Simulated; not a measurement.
# Lu6MoSb2, a composed functional: a self-consistent calculation at fixed positions

Program: an electronic-structure code (development build), plane waves with its own PAW datasets. The cell is disordered. It was generated, and needn't be a real material.

## Input

Lengths are in Å, energies in eV and positions fractional. Keys for the starting density, mixing and convergence are left out.

```yaml
crystal:
  lattice:
    - [5.588989, -1.14809, 0.448183]
    - [0.125881, 6.216358, 1.072134]
    - [-0.887586, 1.472146, 7.420272]
  atoms:
    - { symbol: Lu, position: [0.672838, 0.727598, 0.044418] }
    - { symbol: Lu, position: [0.80962, 0.865608, 0.620401] }
    - { symbol: Lu, position: [0.378174, 0.839085, 0.331962] }
    - { symbol: Mo, position: [0.422246, 0.317208, 0.344953] }
    - { symbol: Lu, position: [0.942935, 0.122042, 0.194776] }
    - { symbol: Lu, position: [0.968322, 0.411203, 0.467462] }
    - { symbol: Lu, position: [0.280482, 0.219399, 0.848377] }
    - { symbol: Sb, position: [0.790546, 0.377762, 0.823863] }
    - { symbol: Sb, position: [0.300521, 0.793973, 0.743204] }
kpoints:
  mp_grid: { grid: [3, 3, 3], shift: [0.0, 0.0, 0.5] }
magnetization:
  spin_polarized: false
scf:
  occupations: { method: fermi_dirac }
  lower_state_search: "off"
hamiltonian:
  pseudopotentials: { kind: paw }
  xc: { exchange: rpbe, correlation: pbe }
basis:
  ecutwfc: 420
```

## Result

- Free energy: -106415.8034 eV per cell, -11823.9782 eV per atom (its zero depends on the PAW datasets)
- Energy extrapolated to zero smearing: -106415.6183 eV per cell
- Valence electrons: 194
- k-points at the start of the run: 14
- Spin: not polarised

Electrons near each atom are the smooth valence density's integral over a sphere (radii in Å: Lu 1.40, Mo 1.40, Sb 1.40). The spheres may overlap, only waves up to 11 Å⁻¹ are summed, and the values aren't ionic charges.

| Atom | Electrons |
|---|---|
| Lu 1 | 22.86 |
| Lu 2 | 22.96 |
| Lu 3 | 22.89 |
| Mo 4 | 12.34 |
| Lu 5 | 22.95 |
| Lu 6 | 22.93 |
| Lu 7 | 22.80 |
| Sb 8 | 13.33 |
| Sb 9 | 13.21 |

Long-wave Fourier components of the smooth valence density, as its integral over the cell times exp(-iG·r), in electrons:

| h k l | d, Å | Re | Im |
|---|---|---|---|
| 0 0 1 | 7.123 | -8.91 | -3.12 |
| 0 1 0 | 5.837 | 14.2 | 1.00 |
| 1 0 0 | 5.644 | 8.81 | 9.85 |
| 0 1 1 | 5.558 | 3.84 | -12.6 |
| 1 0 -1 | 4.466 | -16.5 | 3.54 |
| 1 -1 0 | 4.395 | 14.3 | 25.0 |
| 1 0 1 | 4.382 | -15.7 | 7.48 |
| 1 -1 -1 | 4.310 | 12.3 | -14.3 |
| 0 1 -1 | 3.900 | 5.14 | 2.28 |
| 1 1 0 | 3.787 | -22.7 | -39.5 |
| 1 1 1 | 3.683 | -18.8 | -33.2 |
| 0 1 2 | 3.656 | 7.73 | -10.9 |
| 0 0 2 | 3.562 | -15.6 | 16.3 |
| 1 -1 1 | 3.349 | 58.1 | 4.56 |

This state isn't known to be the ground state.
